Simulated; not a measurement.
# Rh3CaB2, PBE with spin-orbit coupling: a self-consistent calculation at fixed positions

Program: an electronic-structure code (development build), plane waves with its own PAW datasets. The cell is strained, with displaced atoms. It was generated, and needn't be a real material.

## Input

Lengths are in Å, energies in eV and positions fractional. Keys for the starting density, mixing and convergence are left out.

```yaml
crystal:
  lattice:
    - [5.349117, 0.078677, -0.124288]
    - [-2.606422, 4.690142, 0.041486]
    - [-0.065357, -0.012544, 2.877456]
  atoms:
    - { symbol: Rh, position: [0.495829, 0.012724, 0.028237], spin: 1, spin_axis: [-0.02271, -0.00436, 0.99973] }
    - { symbol: Rh, position: [0.484868, 0.485834, 0.98036], spin: 1, spin_axis: [-0.02271, -0.00436, 0.99973] }
    - { symbol: Rh, position: [0.000121, 0.486457, 0.973867], spin: 1, spin_axis: [-0.02271, -0.00436, 0.99973] }
    - { symbol: Ca, position: [0.991744, 0.996187, 0.525604] }
    - { symbol: B, position: [0.339879, 0.678561, 0.520587] }
    - { symbol: B, position: [0.689267, 0.327293, 0.530035] }
kpoints:
  mp_grid: { grid: [4, 4, 6], shift: [0.0, 0.0, 0.0] }
magnetization:
  noncollinear: true
  spin_orbit: true
scf:
  occupations: { method: fermi_dirac }
hamiltonian:
  pseudopotentials: { kind: paw_fr }
  xc: pbe
basis:
  ecutwfc: 420
```

## Result

- Free energy: -21345.6154 eV per cell, -3557.6026 eV per atom (its zero depends on the PAW datasets)
- Energy extrapolated to zero smearing: -21345.5903 eV per cell
- Valence electrons: 67
- k-points at the start of the run: 96
- Spin: spinor wavefunctions, with every site's spin moment under 0.01 μB

Electrons near each atom are the smooth valence density's integral over a sphere (radii in Å: Rh 1.40, Ca 1.40, B 1.15). The spheres may overlap, only waves up to 11 Å⁻¹ are summed, and the values aren't ionic charges.

| Atom | Electrons |
|---|---|
| Rh 1 | 16.88 |
| Rh 2 | 16.81 |
| Rh 3 | 16.93 |
| Ca 4 | 8.70 |
| B 5 | 3.29 |
| B 6 | 3.49 |

Long-wave Fourier components of the smooth valence density, as its integral over the cell times exp(-iG·r), in electrons:

| h k l | d, Å | Re | Im |
|---|---|---|---|
| 0 1 0 | 4.728 | -8.26 | -3.34 |
| 1 0 0 | 4.710 | -8.27 | -1.12 |
| 1 -1 0 | 4.596 | -8.67 | 0.21 |
| 0 0 1 | 2.875 | 22.6 | 2.50 |
| 1 1 0 | 2.750 | -2.66 | 1.60 |
| 1 -2 0 | 2.681 | -2.47 | -2.74 |
| 2 -1 0 | 2.672 | -2.57 | 1.10 |
| 1 0 -1 | 2.504 | -12.6 | -4.00 |
| 1 -1 -1 | 2.477 | -11.8 | -2.09 |
| 0 1 -1 | 2.465 | -12.6 | 1.17 |
| 0 1 1 | 2.448 | -12.3 | -5.82 |
| 1 0 1 | 2.407 | -12.2 | 1.13 |
| 1 -1 1 | 2.399 | -12.0 | 1.39 |
| 0 2 0 | 2.364 | 28.1 | 1.79 |

This state isn't known to be the ground state.
